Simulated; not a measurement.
# Na2N2O6, a composed functional: a self-consistent calculation at fixed positions

Program: an electronic-structure code (development build), plane waves with its own PAW datasets. The cell matches entry 9007562 of the Crystallography Open Database, at 1.000 times its volume per atom.

## Input

Lengths are in Å, energies in eV and positions fractional. Keys for the starting density, mixing and convergence are left out.

```yaml
crystal:
  lattice:
    - [2.53718253, 1.46484538, 5.65707698]
    - [-2.53718253, 1.46484538, 5.65707698]
    - [0.0, -2.92969077, 5.65707698]
  atoms:
    - { symbol: Na, position: [0.0, 0.0, 0.0] }
    - { symbol: Na, position: [0.5, 0.5, 0.5] }
    - { symbol: "N", position: [0.25, 0.25, 0.25] }
    - { symbol: "N", position: [0.75, 0.75, 0.75] }
    - { symbol: O, position: [0.4975, 0.0025, 0.25] }
    - { symbol: O, position: [0.25, 0.4975, 0.0025] }
    - { symbol: O, position: [0.0025, 0.25, 0.4975] }
    - { symbol: O, position: [0.5025, 0.9975, 0.75] }
    - { symbol: O, position: [0.75, 0.5025, 0.9975] }
    - { symbol: O, position: [0.9975, 0.75, 0.5025] }
kpoints:
  mp_grid: { grid: [4, 4, 4], shift: [0.5, 0.5, 0.5] }
magnetization:
  spin_polarized: false
scf:
  occupations: { method: fermi_dirac }
  lower_state_search: "off"
hamiltonian:
  pseudopotentials: { kind: paw }
  xc: { exchange: rpw86, correlation: none }
basis:
  ecutwfc: 420
```

## Result

- Free energy: -7121.1907 eV per cell, -712.1191 eV per atom (its zero depends on the PAW datasets)
- Energy extrapolated to zero smearing: -7121.1907 eV per cell
- Valence electrons: 64
- k-points at the start of the run: 10
- Spin: not polarised

Electrons near each atom are the smooth valence density's integral over a sphere (radii in Å: Na 1.40, N 1.02, O 0.95). The spheres may overlap, only waves up to 11 Å⁻¹ are summed, and the values aren't ionic charges.

| Atom | Electrons |
|---|---|
| Na 1 | 8.34 |
| Na 2 | 8.34 |
| N 3 | 6.67 |
| N 4 | 6.67 |
| O 5 | 5.97 |
| O 6 | 5.97 |
| O 7 | 5.97 |
| O 8 | 5.97 |
| O 9 | 5.97 |
| O 10 | 5.97 |

Long-wave Fourier components of the smooth valence density, as its integral over the cell times exp(-iG·r), in electrons:

| h k l | d, Å | Re | Im |
|---|---|---|---|
| 1 1 0 | 3.902 | -2.66 | 0.00 |
| 0 1 1 | 3.902 | -2.66 | 0.00 |
| 1 0 1 | 3.902 | -2.66 | 0.00 |
| 1 2 1 | 3.052 | 28.4 | 0.00 |
| 1 1 2 | 3.052 | 28.4 | 0.00 |
| 2 1 1 | 3.052 | 28.4 | 0.00 |
| 2 2 2 | 2.829 | -18.2 | 0.00 |
| 0 1 -1 | 2.537 | 9.58 | 0.00 |
| 1 0 -1 | 2.537 | 9.58 | 0.00 |
| 1 -1 0 | 2.537 | 9.58 | 0.00 |
| 1 2 0 | 2.315 | -14.1 | 0.00 |
| 0 2 1 | 2.315 | 14.1 | 0.00 |
| 2 1 0 | 2.315 | 14.1 | 0.00 |
| 0 1 2 | 2.315 | -14.1 | 0.00 |

This state isn't known to be the ground state.
